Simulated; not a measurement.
# Sb4Au2La2, LDA: a self-consistent calculation at fixed positions

Program: an electronic-structure code (development build), plane waves with its own PAW datasets. The cell is a crystal's, with a point defect. It was generated, and needn't be a real material.

## Input

Lengths are in Å, energies in eV and positions fractional. Keys for the starting density, mixing and convergence are left out.

```yaml
crystal:
  lattice:
    - [4.26298, -0.030722, 0.059377]
    - [-0.030722, 4.316648, -0.050147]
    - [0.139636, -0.117928, 10.200475]
  atoms:
    - { symbol: Sb, position: [0.737007, 0.243576, 0.99706] }
    - { symbol: Au, position: [0.2461, 0.744625, 0.99688] }
    - { symbol: Sb, position: [0.244801, 0.254671, 0.168868] }
    - { symbol: Sb, position: [0.742591, 0.746802, 0.825806] }
    - { symbol: La, position: [0.247782, 0.245605, 0.751904] }
    - { symbol: La, position: [0.740581, 0.743484, 0.251433] }
    - { symbol: Sb, position: [0.748767, 0.244386, 0.501387] }
    - { symbol: Au, position: [0.25374, 0.739637, 0.500674] }
kpoints:
  mp_grid: { grid: [4, 4, 2], shift: [0.5, 0.0, 0.5] }
magnetization:
  spin_polarized: false
scf:
  occupations: { method: fermi_dirac }
  lower_state_search: "off"
hamiltonian:
  pseudopotentials: { kind: paw }
  xc: lda
basis:
  ecutwfc: 420
```

## Result

- Free energy: -63228.2150 eV per cell, -7903.5269 eV per atom (its zero depends on the PAW datasets)
- Energy extrapolated to zero smearing: -63228.1327 eV per cell
- Valence electrons: 120
- k-points at the start of the run: 16
- Spin: not polarised

Electrons near each atom are the smooth valence density's integral over a sphere (radii in Å: Sb 1.40, Au 1.40, La 1.40). The spheres may overlap, only waves up to 11 Å⁻¹ are summed, and the values aren't ionic charges.

| Atom | Electrons |
|---|---|
| Sb 1 | 13.43 |
| Au 2 | 18.10 |
| Sb 3 | 13.42 |
| Sb 4 | 13.43 |
| La 5 | 8.36 |
| La 6 | 8.33 |
| Sb 7 | 13.09 |
| Au 8 | 17.78 |

Long-wave Fourier components of the smooth valence density, as the integral over the cell of the density times exp(-iG·r), in electrons:

| h k l | d, Å | Re | Im |
|---|---|---|---|
| 0 0 1 | 10.195 | 13.4 | 1.04 |
| 0 0 2 | 5.098 | 27.7 | 0.58 |
| 0 1 0 | 4.316 | -1.27 | 7.05 |
| 1 0 0 | 4.261 | -1.43 | -7.11 |
| 0 1 -1 | 4.007 | 7.47 | -0.89 |
| 1 0 1 | 3.971 | -7.31 | -0.85 |
| 0 1 1 | 3.942 | -7.04 | 0.09 |
| 1 0 -1 | 3.894 | 7.07 | -0.16 |
| 0 0 3 | 3.398 | -19.7 | 0.73 |
| 0 1 -2 | 3.332 | 16.0 | 5.64 |
| 1 0 2 | 3.314 | -16.2 | -7.44 |
| 0 1 2 | 3.257 | -16.1 | 5.73 |
| 1 0 -2 | 3.226 | 14.9 | -6.03 |
| 1 -1 0 | 3.053 | -15.5 | 1.86 |

This state isn't known to be the ground state.
